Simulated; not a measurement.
# NdAl2BSi, BLYP: a self-consistent calculation at fixed positions

Program: an electronic-structure code (development build), plane waves with its own PAW datasets. The cell is a crystal's, with a point defect. It was generated, and needn't be a real material.

## Input

Lengths are in Å, energies in eV and positions fractional. Keys for the starting density, mixing and convergence are left out.

```yaml
crystal:
  lattice:
    - [4.177194, -0.02966, -0.08178]
    - [-2.114284, 3.547908, 0.032862]
    - [-0.130844, -0.014832, 6.411245]
  atoms:
    - { symbol: Nd, position: [0.981907, 0.02284, 0.006943] }
    - { symbol: Al, position: [0.344373, 0.650834, 0.668782] }
    - { symbol: Al, position: [0.679474, 0.248146, 0.440844] }
    - { symbol: B, position: [0.312921, 0.7438, 0.246048] }
    - { symbol: Si, position: [0.647664, 0.302212, 0.739751] }
kpoints:
  mp_grid: { grid: [5, 5, 3], shift: [0.5, 0.5, 0.0] }
magnetization:
  spin_polarized: false
scf:
  occupations: { method: fermi_dirac }
  lower_state_search: "off"
hamiltonian:
  pseudopotentials: { kind: paw }
  xc: blyp
basis:
  ecutwfc: 420
```

## Result

- Free energy: -9224.1268 eV per cell, -1844.8254 eV per atom (its zero depends on the PAW datasets)
- Energy extrapolated to zero smearing: -9223.8593 eV per cell
- Valence electrons: 27
- k-points at the start of the run: 38
- Spin: not polarised

Electrons near each atom are the smooth valence density's integral over a sphere (radii in Å: Nd 1.40, Al 1.40, B 1.15, Si 1.40). The spheres may overlap, only waves up to 11 Å⁻¹ are summed, and the values aren't ionic charges.

| Atom | Electrons |
|---|---|
| Nd 1 | 11.60 |
| Al 2 | 2.38 |
| Al 3 | 2.55 |
| B 4 | 2.49 |
| Si 5 | 4.06 |

Long-wave Fourier components of the smooth valence density, as its integral over the cell times exp(-iG·r), in electrons:

| h k l | d, Å | Re | Im |
|---|---|---|---|
| 0 0 1 | 6.407 | 8.40 | 1.06 |
| 1 -1 0 | 3.617 | 3.81 | 1.85 |
| 1 0 0 | 3.571 | 5.18 | 0.70 |
| 0 1 0 | 3.533 | 6.68 | -1.13 |
| 0 0 2 | 3.204 | 4.26 | -1.05 |
| 1 -1 -1 | 3.194 | 6.29 | 1.58 |
| 1 0 -1 | 3.170 | 9.33 | 1.11 |
| 1 -1 1 | 3.107 | 8.39 | 2.23 |
| 0 1 -1 | 3.100 | 4.78 | 0.49 |
| 0 1 1 | 3.087 | 8.96 | -1.45 |
| 1 0 1 | 3.072 | 5.36 | -0.35 |
| 1 -1 -2 | 2.437 | 5.57 | 1.37 |
| 1 0 -2 | 2.430 | 5.40 | 1.31 |
| 0 1 -2 | 2.379 | 4.77 | -0.88 |

This state isn't known to be the ground state.
